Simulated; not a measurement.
# Zn2Te2N4H8, PBE: a self-consistent calculation at fixed positions

Program: an electronic-structure code (development build), plane waves with its own PAW datasets. The cell comes from a database entry, at a slightly scaled volume.

## Input

Lengths are in Å, energies in eV and positions fractional. Keys for the starting density, mixing and convergence are left out.

```yaml
crystal:
  lattice:
    - [4.20122, 0.0, 0.0]
    - [0.0, 6.871385, 0.0]
    - [-1.127758, 0.0, 7.17877]
  atoms:
    - { symbol: Zn, position: [0.7668, 0.9555, 0.5505] }
    - { symbol: Zn, position: [0.2332, 0.4555, 0.4495] }
    - { symbol: Te, position: [0.78305, 0.3284, 0.62736] }
    - { symbol: Te, position: [0.21695, 0.8284, 0.37264] }
    - { symbol: "N", position: [0.831, 0.836, 0.8168] }
    - { symbol: "N", position: [0.169, 0.336, 0.1832] }
    - { symbol: H, position: [0.812, 0.689093, 0.805491] }
    - { symbol: H, position: [0.188, 0.189093, 0.194509] }
    - { symbol: H, position: [0.057964, 0.866337, 0.880531] }
    - { symbol: H, position: [0.942036, 0.366337, 0.119469] }
    - { symbol: "N", position: [0.606, 0.904, 0.9323] }
    - { symbol: "N", position: [0.394, 0.404, 0.0677] }
    - { symbol: H, position: [0.602, 0.0404, 0.9186] }
    - { symbol: H, position: [0.398, 0.5404, 0.0814] }
    - { symbol: H, position: [0.7532, 0.8815, 0.0581] }
    - { symbol: H, position: [0.2468, 0.3815, 0.9419] }
kpoints:
  mp_grid: { grid: [4, 3, 3], shift: [0.5, 0.5, 0.5] }
magnetization:
  spin_polarized: false
scf:
  occupations: { method: cold, width: 0.091 }
  lower_state_search: "off"
hamiltonian:
  pseudopotentials: { kind: paw }
  xc: pbe
basis:
  ecutwfc: 420
```

## Result

- Free energy: -22263.3785 eV per cell, -1391.4612 eV per atom (its zero depends on the PAW datasets)
- Energy extrapolated to zero smearing: -22263.3785 eV per cell
- Valence electrons: 84
- k-points at the start of the run: 12
- Spin: not polarised

Electrons near each atom are the smooth valence density's integral over a sphere (radii in Å: Zn 1.40, Te 1.40, N 1.02, H 0.66). The spheres may overlap, only waves up to 11 Å⁻¹ are summed, and the values aren't ionic charges.

| Atom | Electrons |
|---|---|
| Zn 1 | 11.38 |
| Zn 2 | 11.38 |
| Te 3 | 14.25 |
| Te 4 | 14.25 |
| N 5 | 5.55 |
| N 6 | 5.55 |
| H 7 | 0.97 |
| H 8 | 0.97 |
| H 9 | 0.97 |
| H 10 | 0.97 |
| N 11 | 5.56 |
| N 12 | 5.56 |
| H 13 | 1.13 |
| H 14 | 1.13 |
| H 15 | 0.95 |
| H 16 | 0.95 |

Long-wave Fourier components of the smooth valence density, as its integral over the cell times exp(-iG·r), in electrons:

| h k l | d, Å | Re | Im |
|---|---|---|---|
| 0 0 1 | 7.179 | -23.9 | 0.00 |
| 0 1 1 | 4.964 | 4.21 | 4.89 |
| 0 1 -1 | 4.964 | -4.21 | -4.89 |
| 1 0 0 | 4.150 | 5.14 | 0.00 |
| 1 0 -1 | 3.862 | 21.6 | 0.00 |
| 0 0 2 | 3.589 | 14.9 | 0.00 |
| 1 1 0 | 3.553 | 3.98 | 15.6 |
| 1 -1 0 | 3.553 | -3.98 | 15.6 |
| 0 2 0 | 3.436 | 2.91 | 41.8 |
| 1 0 1 | 3.373 | -37.0 | 0.00 |
| 1 1 -1 | 3.367 | -12.9 | -2.46 |
| 1 -1 -1 | 3.367 | 12.9 | -2.46 |
| 0 1 2 | 3.182 | -22.9 | 7.40 |
| 0 1 -2 | 3.182 | 22.9 | -7.40 |

This state isn't known to be the ground state.
